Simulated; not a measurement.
# Ca4As4Ag4, r2SCAN: a self-consistent calculation at fixed positions

Program: an electronic-structure code (development build), plane waves with its own PAW datasets. The cell is a known structure type with other elements put in, at an estimated volume, with no exact symmetry. It was generated, and needn't be a real material.

## Input

Lengths are in Å, energies in eV and positions fractional. Keys for the starting density, mixing and convergence are left out.

```yaml
crystal:
  lattice:
    - [7.50690271, -0.25547056, 0.02909406]
    - [-0.1521288, 4.45485258, 0.09393467]
    - [0.0316793, 0.17176365, 8.4281567]
  atoms:
    - { symbol: Ca, position: [0.025282, 0.202075, 0.698907] }
    - { symbol: Ca, position: [0.502194, 0.844995, 0.158132] }
    - { symbol: Ca, position: [0.522255, 0.232708, 0.783613] }
    - { symbol: Ca, position: [0.020566, 0.758792, 0.329851] }
    - { symbol: As, position: [0.252973, 0.314557, 0.394806] }
    - { symbol: As, position: [0.265693, 0.770489, 0.901266] }
    - { symbol: As, position: [0.756076, 0.229675, 0.148293] }
    - { symbol: As, position: [0.749768, 0.769211, 0.592067] }
    - { symbol: Ag, position: [0.118217, 0.211416, 0.09681] }
    - { symbol: Ag, position: [0.384562, 0.769433, 0.543392] }
    - { symbol: Ag, position: [0.680052, 0.286142, 0.393304] }
    - { symbol: Ag, position: [0.811792, 0.759809, 0.931942] }
kpoints:
  mp_grid: { grid: [3, 4, 2], shift: [0.5, 0.0, 0.0] }
magnetization:
  spin_polarized: false
scf:
  occupations: { method: cold, width: 0.023 }
  lower_state_search: "off"
hamiltonian:
  pseudopotentials: { kind: paw }
  xc: r2scan
basis:
  ecutwfc: 500
```

## Result

- Free energy: -57167.9763 eV per cell, -4763.9980 eV per atom (its zero depends on the PAW datasets)
- Energy extrapolated to zero smearing: -57167.9763 eV per cell
- Valence electrons: 176
- k-points at the start of the run: 14
- Spin: not polarised

Electrons near each atom are the smooth valence density's integral over a sphere (radii in Å: Ca 1.40, As 1.40, Ag 1.40). The spheres may overlap, only waves up to 11 Å⁻¹ are summed, and the values aren't ionic charges.

| Atom | Electrons |
|---|---|
| Ca 1 | 8.36 |
| Ca 2 | 8.57 |
| Ca 3 | 8.38 |
| Ca 4 | 8.47 |
| As 5 | 14.14 |
| As 6 | 14.04 |
| As 7 | 14.49 |
| As 8 | 14.08 |
| Ag 9 | 18.02 |
| Ag 10 | 18.06 |
| Ag 11 | 18.29 |
| Ag 12 | 17.96 |

Long-wave Fourier components of the smooth valence density, as the integral over the cell of the density times exp(-iG·r), in electrons:

| h k l | d, Å | Re | Im |
|---|---|---|---|
| 0 0 1 | 8.422 | -3.70 | -11.3 |
| 1 0 0 | 7.494 | -2.26 | 7.48 |
| 1 0 1 | 5.626 | 22.2 | -3.57 |
| 1 0 -1 | 5.572 | 18.7 | 6.27 |
| 0 1 0 | 4.444 | 10.4 | 0.87 |
| 0 0 2 | 4.211 | 21.5 | 2.84 |
| 0 1 1 | 4.000 | -22.8 | 3.95 |
| 1 -1 0 | 3.943 | -0.07 | 10.0 |
| 0 1 -1 | 3.864 | 43.7 | -2.74 |
| 2 0 0 | 3.747 | -36.9 | -3.26 |
| 1 1 0 | 3.713 | 1.67 | -9.60 |
| 1 0 2 | 3.687 | 2.46 | -7.57 |
| 1 0 -2 | 3.656 | -10.4 | -1.75 |
| 1 -1 -1 | 3.615 | 2.96 | -10.2 |

This state isn't known to be the ground state.
